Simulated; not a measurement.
# Ag2Cl2, PBE: a self-consistent calculation at fixed positions

Program: an electronic-structure code (development build), plane waves with its own PAW datasets. The cell is strained, with displaced atoms. It was generated, and needn't be a real material.

## Input

Lengths are in Å, energies in eV and positions fractional. Keys for the starting density, mixing and convergence are left out.

```yaml
crystal:
  lattice:
    - [-2.780466, -0.043171, 2.605259]
    - [2.987581, 0.057993, 2.812375]
    - [0.101164, 5.737857, 0.014822]
  atoms:
    - { symbol: Ag, position: [0.985918, 0.008734, 0.503984] }
    - { symbol: Ag, position: [0.512402, 0.495508, 0.006457] }
    - { symbol: Cl, position: [0.999712, 0.009766, 0.00632] }
    - { symbol: Cl, position: [0.493579, 0.507703, 0.495482] }
kpoints:
  mp_grid: { grid: [5, 5, 3], shift: [0.0, 0.0, 0.0] }
magnetization:
  spin_polarized: false
scf:
  occupations: { method: fermi_dirac }
  lower_state_search: "off"
hamiltonian:
  pseudopotentials: { kind: paw }
  xc: pbe
basis:
  ecutwfc: 420
```

## Result

- Free energy: -17341.7676 eV per cell, -4335.4419 eV per atom (its zero depends on the PAW datasets)
- Energy extrapolated to zero smearing: -17341.7671 eV per cell
- Valence electrons: 52
- k-points at the start of the run: 38
- Spin: not polarised

Electrons near each atom are the smooth valence density's integral over a sphere (radii in Å: Ag 1.40, Cl 1.28). The spheres may overlap, only waves up to 11 Å⁻¹ are summed, and the values aren't ionic charges.

| Atom | Electrons |
|---|---|
| Ag 1 | 17.82 |
| Ag 2 | 17.83 |
| Cl 3 | 6.18 |
| Cl 4 | 6.18 |

Long-wave Fourier components of the smooth valence density, as its integral over the cell times exp(-iG·r), in electrons:

| h k l | d, Å | Re | Im |
|---|---|---|---|
| 0 0 1 | 5.735 | -0.01 | -0.66 |
| 0 1 0 | 4.094 | -0.02 | -1.31 |
| 1 0 0 | 3.802 | -0.01 | 2.24 |
| 0 1 1 | 3.376 | -19.1 | 0.77 |
| 0 1 -1 | 3.290 | -19.0 | -0.92 |
| 1 0 -1 | 3.200 | -18.7 | -0.80 |
| 1 0 1 | 3.139 | -18.6 | 0.83 |
| 1 -1 0 | 2.877 | 30.9 | 0.95 |
| 0 0 2 | 2.868 | 31.0 | -1.68 |
| 1 1 0 | 2.703 | 29.3 | -0.39 |
| 1 -1 -1 | 2.608 | 0.13 | -2.53 |
| 1 -1 1 | 2.536 | -0.02 | -3.17 |
| 1 1 1 | 2.449 | -0.06 | -1.35 |
| 1 1 -1 | 2.442 | 0.02 | -0.68 |

This state isn't known to be the ground state.
